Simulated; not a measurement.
# CsO2Cu3, r2SCAN: a self-consistent calculation at fixed positions

Program: an electronic-structure code (development build), plane waves with its own PAW datasets. The cell is strained, with displaced atoms. It was generated, and needn't be a real material.

## Input

Lengths are in Å, energies in eV and positions fractional. Keys for the starting density, mixing and convergence are left out.

```yaml
crystal:
  lattice:
    - [2.568487, 4.622495, -0.021806]
    - [-2.62539, 4.655348, 0.046645]
    - [-0.070954, 0.014866, 5.367424]
  atoms:
    - { symbol: Cs, position: [0.997999, 0.008541, 0.501372] }
    - { symbol: O, position: [0.329695, 0.339954, 0.186058] }
    - { symbol: O, position: [0.652913, 0.673933, 0.809382] }
    - { symbol: Cu, position: [0.495801, 0.006641, 0.001452] }
    - { symbol: Cu, position: [0.509251, 0.496517, 0.986205] }
    - { symbol: Cu, position: [0.99303, 0.50869, 0.992236] }
kpoints:
  mp_grid: { grid: [4, 4, 4], shift: [0.5, 0.0, 0.5] }
magnetization:
  spin_polarized: false
scf:
  occupations: { method: fermi_dirac }
  lower_state_search: "off"
hamiltonian:
  pseudopotentials: { kind: paw }
  xc: r2scan
basis:
  ecutwfc: 500
```

## Result

- Free energy: -26716.3902 eV per cell, -4452.7317 eV per atom (its zero depends on the PAW datasets)
- Energy extrapolated to zero smearing: -26716.3902 eV per cell
- Valence electrons: 78
- k-points at the start of the run: 32
- Spin: not polarised

Electrons near each atom are the smooth valence density's integral over a sphere (radii in Å: Cs 1.40, O 0.95, Cu 1.40). The spheres may overlap, only waves up to 11 Å⁻¹ are summed, and the values aren't ionic charges.

| Atom | Electrons |
|---|---|
| Cs 1 | 6.68 |
| O 2 | 5.70 |
| O 3 | 5.76 |
| Cu 4 | 19.12 |
| Cu 5 | 19.23 |
| Cu 6 | 19.30 |

Long-wave Fourier components of the smooth valence density, as the integral over the cell of the density times exp(-iG·r), in electrons:

| h k l | d, Å | Re | Im |
|---|---|---|---|
| 0 0 1 | 5.366 | 49.8 | 2.28 |
| 1 1 0 | 4.639 | -16.5 | -0.44 |
| 0 1 0 | 4.555 | -16.7 | -0.22 |
| 1 0 0 | 4.507 | -17.0 | 1.01 |
| 1 1 1 | 3.518 | -13.1 | 0.93 |
| 0 1 1 | 3.517 | -29.0 | -1.85 |
| 1 1 -1 | 3.500 | -29.1 | -0.73 |
| 1 0 -1 | 3.486 | -13.4 | 1.77 |
| 0 1 -1 | 3.429 | -13.0 | 1.89 |
| 1 0 1 | 3.417 | -28.5 | 0.06 |
| 0 0 2 | 2.683 | 37.4 | 3.27 |
| 1 2 0 | 2.671 | -3.35 | -0.40 |
| 2 1 0 | 2.643 | -3.34 | 1.46 |
| 1 -1 0 | 2.596 | -3.48 | -2.41 |

This state isn't known to be the ground state.
